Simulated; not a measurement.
# Na4P6, PBE: a self-consistent calculation at fixed positions

Program: an electronic-structure code (development build), plane waves with its own PAW datasets. The cell is a known structure type with other elements put in, at an estimated volume. It was generated, and needn't be a real material.

## Input

Lengths are in Å, energies in eV and positions fractional. Keys for the starting density, mixing and convergence are left out.

```yaml
crystal:
  lattice:
    - [-4.375923, 0.0, 4.141592]
    - [4.375923, 0.0, 4.141592]
    - [0.0, 6.581876, 4.141592]
  atoms:
    - { symbol: Na, position: [0.75, 0.25, 0.5] }
    - { symbol: Na, position: [0.25, 0.75, 0.5] }
    - { symbol: P, position: [0.1246, 0.1246, 0.1424] }
    - { symbol: P, position: [0.267, 0.267, 0.8576] }
    - { symbol: P, position: [0.8754, 0.8754, 0.8576] }
    - { symbol: P, position: [0.733, 0.733, 0.1424] }
    - { symbol: P, position: [0.8565, 0.8565, 0.287] }
    - { symbol: P, position: [0.1435, 0.1435, 0.713] }
    - { symbol: Na, position: [0.71227, 0.28773, 0.0] }
    - { symbol: Na, position: [0.28773, 0.71227, 0.0] }
kpoints:
  mp_grid: { grid: [4, 4, 3], shift: [0.0, 0.0, 0.0] }
magnetization:
  spin_polarized: false
scf:
  occupations: { method: cold, width: 0.0186 }
  lower_state_search: "off"
hamiltonian:
  pseudopotentials: { kind: paw }
  xc: pbe
basis:
  ecutwfc: 420
```

## Result

- Free energy: -10477.4653 eV per cell, -1047.7465 eV per atom (its zero depends on the PAW datasets)
- Energy extrapolated to zero smearing: -10477.4653 eV per cell
- Valence electrons: 66
- k-points at the start of the run: 17
- Spin: not polarised

Electrons near each atom are the smooth valence density's integral over a sphere (radii in Å: Na 1.40, P 1.39). The spheres may overlap, only waves up to 11 Å⁻¹ are summed, and the values aren't ionic charges.

| Atom | Electrons |
|---|---|
| Na 1 | 8.16 |
| Na 2 | 8.16 |
| P 3 | 5.52 |
| P 4 | 5.52 |
| P 5 | 5.52 |
| P 6 | 5.52 |
| P 7 | 5.50 |
| P 8 | 5.50 |
| Na 9 | 8.18 |
| Na 10 | 8.18 |

Long-wave Fourier components of the smooth valence density, as its integral over the cell times exp(-iG·r), in electrons:

| h k l | d, Å | Re | Im |
|---|---|---|---|
| 0 0 1 | 6.582 | 8.30 | 0.00 |
| 0 1 0 | 5.472 | 5.41 | 0.00 |
| 0 1 1 | 5.472 | 5.41 | 0.00 |
| 1 0 0 | 5.472 | 5.41 | 0.00 |
| 1 0 1 | 5.472 | 5.41 | 0.00 |
| 1 -1 0 | 4.376 | -9.38 | 0.00 |
| 1 1 1 | 4.142 | -3.52 | 0.00 |
| 1 -1 1 | 3.644 | 6.63 | 0.00 |
| 1 -1 -1 | 3.644 | 6.63 | 0.00 |
| 0 1 2 | 3.545 | -6.97 | 0.00 |
| 0 1 -1 | 3.545 | -6.97 | 0.00 |
| 1 0 2 | 3.545 | -6.97 | 0.00 |
| 1 0 -1 | 3.545 | -6.97 | 0.00 |
| 1 1 0 | 3.505 | 21.9 | 0.00 |

This state isn't known to be the ground state.
